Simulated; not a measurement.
# F6CoRb2, a composed functional: a self-consistent calculation at fixed positions

Program: an electronic-structure code (development build), plane waves with its own PAW datasets. The cell is a known structure type with other elements put in, then strained and with its atoms displaced. It was generated, and needn't be a real material.

## Input

Lengths are in Å, energies in eV and positions fractional. Keys for the starting density, mixing and convergence are left out.

```yaml
crystal:
  lattice:
    - [-0.000921, 4.245999, 4.199117]
    - [4.301543, 0.025158, 4.173039]
    - [4.227532, 4.145909, 0.099169]
  atoms:
    - { symbol: F, position: [0.805757, 0.194854, 0.222606] }
    - { symbol: F, position: [0.228608, 0.739541, 0.193877] }
    - { symbol: F, position: [0.209717, 0.79374, 0.771096] }
    - { symbol: F, position: [0.778111, 0.201649, 0.774694] }
    - { symbol: F, position: [0.171418, 0.23019, 0.830106] }
    - { symbol: F, position: [0.767011, 0.812088, 0.174886] }
    - { symbol: Co, position: [0.999483, 0.037683, 0.023879] }
    - { symbol: Rb, position: [0.284831, 0.238086, 0.249685] }
    - { symbol: Rb, position: [0.73887, 0.775918, 0.718229] }
kpoints:
  mp_grid: { grid: [4, 4, 4], shift: [0.5, 0.5, 0.5] }
magnetization:
  spin_polarized: false
scf:
  occupations: { method: fermi_dirac }
  lower_state_search: "off"
hamiltonian:
  pseudopotentials: { kind: paw }
  xc:
    exchange: { pbe: { weight: 1.0, kappa: 0.616, mu: 0.191 } }
    correlation: lda
basis:
  ecutwfc: 420
```

## Result

- Free energy: -16606.8821 eV per cell, -1845.2091 eV per atom (its zero depends on the PAW datasets)
- Energy extrapolated to zero smearing: -16606.7576 eV per cell
- Valence electrons: 77
- k-points at the start of the run: 32
- Spin: not polarised

Electrons near each atom are the smooth valence density's integral over a sphere (radii in Å: F 0.96, Co 1.39, Rb 1.40). The spheres may overlap, only waves up to 11 Å⁻¹ are summed, and the values aren't ionic charges.

| Atom | Electrons |
|---|---|
| F 1 | 6.95 |
| F 2 | 6.69 |
| F 3 | 6.65 |
| F 4 | 6.63 |
| F 5 | 6.96 |
| F 6 | 6.66 |
| Co 7 | 20.31 |
| Rb 8 | 7.47 |
| Rb 9 | 7.47 |

Long-wave Fourier components of the smooth valence density, as its integral over the cell times exp(-iG·r), in electrons:

| h k l | d, Å | Re | Im |
|---|---|---|---|
| 1 0 0 | 4.892 | 22.3 | 0.71 |
| 1 1 1 | 4.891 | 21.6 | -4.08 |
| 0 1 0 | 4.849 | 24.3 | -3.24 |
| 0 0 1 | 4.737 | 24.2 | -1.95 |
| 0 1 1 | 4.264 | 14.1 | -4.88 |
| 1 0 1 | 4.181 | 15.5 | -1.40 |
| 1 1 0 | 4.135 | 16.3 | -0.62 |
| 1 -1 0 | 3.013 | 11.1 | 9.11 |
| 1 2 1 | 2.995 | 8.01 | -2.51 |
| 2 1 1 | 2.986 | 10.7 | -10.5 |
| 1 1 2 | 2.959 | 9.34 | -8.82 |
| 1 0 -1 | 2.942 | 13.5 | -1.76 |
| 0 1 -1 | 2.896 | 12.6 | -1.94 |
| 0 2 1 | 2.578 | 1.44 | -7.46 |

This state isn't known to be the ground state.
